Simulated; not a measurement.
# Bi2Se3, r2SCAN: a self-consistent calculation at fixed positions

Program: an electronic-structure code (development build), plane waves with its own PAW datasets. The cell matches entry 9011965 of the Crystallography Open Database, at 1.011 times its volume per atom.

## Input

Lengths are in Å, energies in eV and positions fractional. Keys for the starting density, mixing and convergence are left out.

```yaml
crystal:
  lattice:
    - [2.07886327, 1.20023118, 9.57925945]
    - [-2.07886327, 1.20023118, 9.57925945]
    - [0.0, -2.40046237, 9.57925945]
  atoms:
    - { symbol: Bi, position: [0.4008, 0.4008, 0.4008] }
    - { symbol: Bi, position: [0.5992, 0.5992, 0.5992] }
    - { symbol: Se, position: [0.0, 0.0, 0.0] }
    - { symbol: Se, position: [0.2117, 0.2117, 0.2117] }
    - { symbol: Se, position: [0.7883, 0.7883, 0.7883] }
kpoints:
  mp_grid: { grid: [5, 5, 5], shift: [0.0, 0.0, 0.0] }
magnetization:
  spin_polarized: false
scf:
  occupations: { method: fermi_dirac, width: 0.016 }
  lower_state_search: "off"
hamiltonian:
  pseudopotentials: { kind: paw }
  xc: r2scan
basis:
  ecutwfc: 500
```

## Result

- Free energy: -41258.6130 eV per cell, -8251.7226 eV per atom (its zero depends on the PAW datasets)
- Energy extrapolated to zero smearing: -41258.6130 eV per cell
- Valence electrons: 78
- k-points at the start of the run: 19
- Spin: not polarised

Electrons near each atom are the smooth valence density's integral over a sphere (radii in Å: Bi 1.40, Se 1.40). The spheres may overlap, only waves up to 11 Å⁻¹ are summed, and the values aren't ionic charges.

| Atom | Electrons |
|---|---|
| Bi 1 | 12.65 |
| Bi 2 | 12.65 |
| Se 3 | 15.02 |
| Se 4 | 14.93 |
| Se 5 | 14.93 |

Long-wave Fourier components of the smooth valence density, as its integral over the cell times exp(-iG·r), in electrons:

| h k l | d, Å | Re | Im |
|---|---|---|---|
| 1 1 1 | 9.579 | 3.22 | 0.00 |
| 2 2 2 | 4.790 | -8.25 | 0.00 |
| 0 0 1 | 3.573 | 2.85 | 0.00 |
| 1 0 0 | 3.573 | 2.85 | 0.00 |
| 0 1 0 | 3.573 | 2.85 | 0.00 |
| 1 1 0 | 3.493 | -3.47 | 0.00 |
| 0 1 1 | 3.493 | -3.47 | 0.00 |
| 1 0 1 | 3.493 | -3.47 | 0.00 |
| 1 1 2 | 3.219 | 11.0 | 0.00 |
| 2 1 1 | 3.219 | 11.0 | 0.00 |
| 1 2 1 | 3.219 | 11.0 | 0.00 |
| 3 3 3 | 3.193 | 17.1 | 0.00 |
| 2 2 1 | 3.051 | 47.5 | 0.00 |
| 1 2 2 | 3.051 | 47.5 | 0.00 |

This state isn't known to be the ground state.
